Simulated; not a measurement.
# O2HgCs2, PBE: a self-consistent calculation at fixed positions

Program: an electronic-structure code (development build), plane waves with its own PAW datasets. The cell is strained, with displaced atoms. It was generated, and needn't be a real material.

## Input

Lengths are in Å, energies in eV and positions fractional. Keys for the starting density, mixing and convergence are left out.

```yaml
crystal:
  lattice:
    - [0.004852, 4.435775, 0.047545]
    - [4.431661, 0.004852, -0.008996]
    - [2.23326, 2.141016, -7.428421]
  atoms:
    - { symbol: O, position: [0.148547, 0.127211, 0.733141] }
    - { symbol: O, position: [0.861128, 0.87474, 0.263145] }
    - { symbol: Hg, position: [0.978472, 0.003552, 0.003144] }
    - { symbol: Cs, position: [0.353511, 0.348172, 0.328371] }
    - { symbol: Cs, position: [0.635923, 0.665792, 0.679327] }
kpoints:
  mp_grid: { grid: [4, 4, 3], shift: [0.5, 0.0, 0.0] }
magnetization:
  spin_polarized: false
scf:
  occupations: { method: fermi_dirac, width: 0.0901 }
  lower_state_search: "off"
hamiltonian:
  pseudopotentials: { kind: paw }
  xc: pbe
basis:
  ecutwfc: 420
```

## Result

- Free energy: -26290.0304 eV per cell, -5258.0061 eV per atom (its zero depends on the PAW datasets)
- Energy extrapolated to zero smearing: -26290.0304 eV per cell
- Valence electrons: 50
- k-points at the start of the run: 24
- Spin: not polarised

Electrons near each atom are the smooth valence density's integral over a sphere (radii in Å: O 0.95, Hg 1.40, Cs 1.40). The spheres may overlap, only waves up to 11 Å⁻¹ are summed, and the values aren't ionic charges.

| Atom | Electrons |
|---|---|
| O 1 | 5.54 |
| O 2 | 5.58 |
| Hg 3 | 18.86 |
| Cs 4 | 6.70 |
| Cs 5 | 6.70 |

Long-wave Fourier components of the smooth valence density, as the integral over the cell of the density times exp(-iG·r), in electrons:

| h k l | d, Å | Re | Im |
|---|---|---|---|
| 0 0 1 | 7.446 | 10.5 | -0.19 |
| 1 0 0 | 4.276 | 15.7 | 1.69 |
| 0 1 1 | 4.252 | 17.4 | -0.27 |
| 0 1 0 | 4.243 | 17.6 | -0.17 |
| 1 0 1 | 4.226 | 19.1 | 1.62 |
| 0 0 2 | 3.723 | -0.96 | -0.56 |
| 1 0 -1 | 3.343 | 12.3 | 2.83 |
| 0 1 2 | 3.313 | 12.6 | -1.61 |
| 0 1 -1 | 3.299 | 13.0 | -0.05 |
| 1 0 2 | 3.273 | 13.0 | 1.23 |
| 1 1 1 | 3.138 | 28.6 | 0.75 |
| 1 -1 0 | 3.131 | 28.4 | 2.30 |
| 1 -1 -1 | 2.905 | 8.10 | 2.00 |
| 1 1 0 | 2.905 | 9.13 | 1.42 |

This state isn't known to be the ground state.
